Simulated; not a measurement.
# Zn2Fe4O8, PBE +U: a self-consistent calculation at fixed positions

Program: an electronic-structure code (development build), plane waves with its own PAW datasets. The cell is strained, with displaced atoms. It was generated, and needn't be a real material.

## Input

Lengths are in Å, energies in eV and positions fractional. Keys for the starting density, mixing and convergence are left out.

```yaml
crystal:
  lattice:
    - [-0.001275, 4.303366, 4.308274]
    - [4.293427, 0.002259, 4.304739]
    - [4.301582, 4.307986, -0.005895]
  atoms:
    - { symbol: Zn, position: [0.130651, 0.125445, 0.123042] }
    - { symbol: Zn, position: [0.871412, 0.881575, 0.871757] }
    - { symbol: Fe, position: [0.500582, 0.49735, 0.504247] }
    - { symbol: Fe, position: [0.994892, 0.500757, 0.508324] }
    - { symbol: Fe, position: [0.500315, 0.507001, 0.990709] }
    - { symbol: Fe, position: [0.497912, 0.989815, 0.503166] }
    - { symbol: O, position: [0.269263, 0.254122, 0.266137] }
    - { symbol: O, position: [0.292047, 0.735374, 0.739025] }
    - { symbol: O, position: [0.273957, 0.265983, 0.704346] }
    - { symbol: O, position: [0.742179, 0.281066, 0.736298] }
    - { symbol: O, position: [0.716271, 0.268335, 0.260301] }
    - { symbol: O, position: [0.733596, 0.746385, 0.745018] }
    - { symbol: O, position: [0.261587, 0.721738, 0.256027] }
    - { symbol: O, position: [0.740966, 0.735016, 0.288169] }
kpoints:
  mp_grid: { grid: [4, 4, 4], shift: [0.5, 0.5, 0.0] }
magnetization:
  spin_polarized: true
scf:
  occupations: { method: fermi_dirac, width: 0.0507 }
hamiltonian:
  pseudopotentials: { kind: paw }
  xc: pbe
  hubbard:
    projectors: all-electron-ortho-atomic
    sites: [{ species: Fe, l: d, u_eff: 6.5 }]
basis:
  ecutwfc: 420
```

## Result

- Free energy: -29087.8442 eV per cell, -2077.7032 eV per atom (its zero depends on the PAW datasets)
- Energy extrapolated to zero smearing: -29087.8442 eV per cell
- Valence electrons: 136
- k-points at the start of the run: 32
- Spin: collinear
- Total spin moment of the cell: about 0.0 μB

Electrons near each atom are the smooth valence density's integral over a sphere (radii in Å: Zn 1.40, Fe 1.40, O 0.95). The spheres may overlap, only waves up to 11 Å⁻¹ are summed, and the values aren't ionic charges. The spin moments are the program's own, from other spheres that don't overlap.

| Atom | Electrons | Spin moment, μB |
|---|---|---|
| Zn 1 | 11.47 | 0.00 |
| Zn 2 | 11.51 | 0.00 |
| Fe 3 | 15.66 | 3.97 |
| Fe 4 | 15.49 | -4.00 |
| Fe 5 | 15.58 | 3.97 |
| Fe 6 | 15.65 | -3.97 |
| O 7 | 5.71 | -0.10 |
| O 8 | 5.75 | 0.08 |
| O 9 | 5.73 | -0.07 |
| O 10 | 5.73 | 0.08 |
| O 11 | 5.69 | 0.10 |
| O 12 | 5.73 | -0.08 |
| O 13 | 5.70 | 0.09 |
| O 14 | 5.72 | -0.10 |

Long-wave Fourier components of the smooth valence density, as the integral over the cell of the density times exp(-iG·r), in electrons:

| h k l | d, Å | Re | Im |
|---|---|---|---|
| 0 0 1 | 4.977 | -17.8 | 2.24 |
| 1 0 0 | 4.970 | -18.8 | 0.39 |
| 1 1 1 | 4.968 | 16.8 | 0.79 |
| 0 1 0 | 4.965 | -17.0 | 0.99 |
| 1 1 0 | 4.309 | -0.01 | -1.77 |
| 1 0 1 | 4.304 | -0.65 | -1.14 |
| 0 1 1 | 4.298 | 0.25 | -0.77 |
| 1 0 -1 | 3.047 | 18.0 | 0.74 |
| 0 1 -1 | 3.046 | 17.8 | 1.28 |
| 2 1 1 | 3.045 | -17.7 | -0.97 |
| 1 1 2 | 3.044 | -17.7 | 0.03 |
| 1 2 1 | 3.040 | -17.4 | 2.89 |
| 1 -1 0 | 3.039 | 17.6 | 0.35 |
| 1 1 -1 | 2.600 | 31.1 | -0.32 |

This state isn't known to be the ground state.
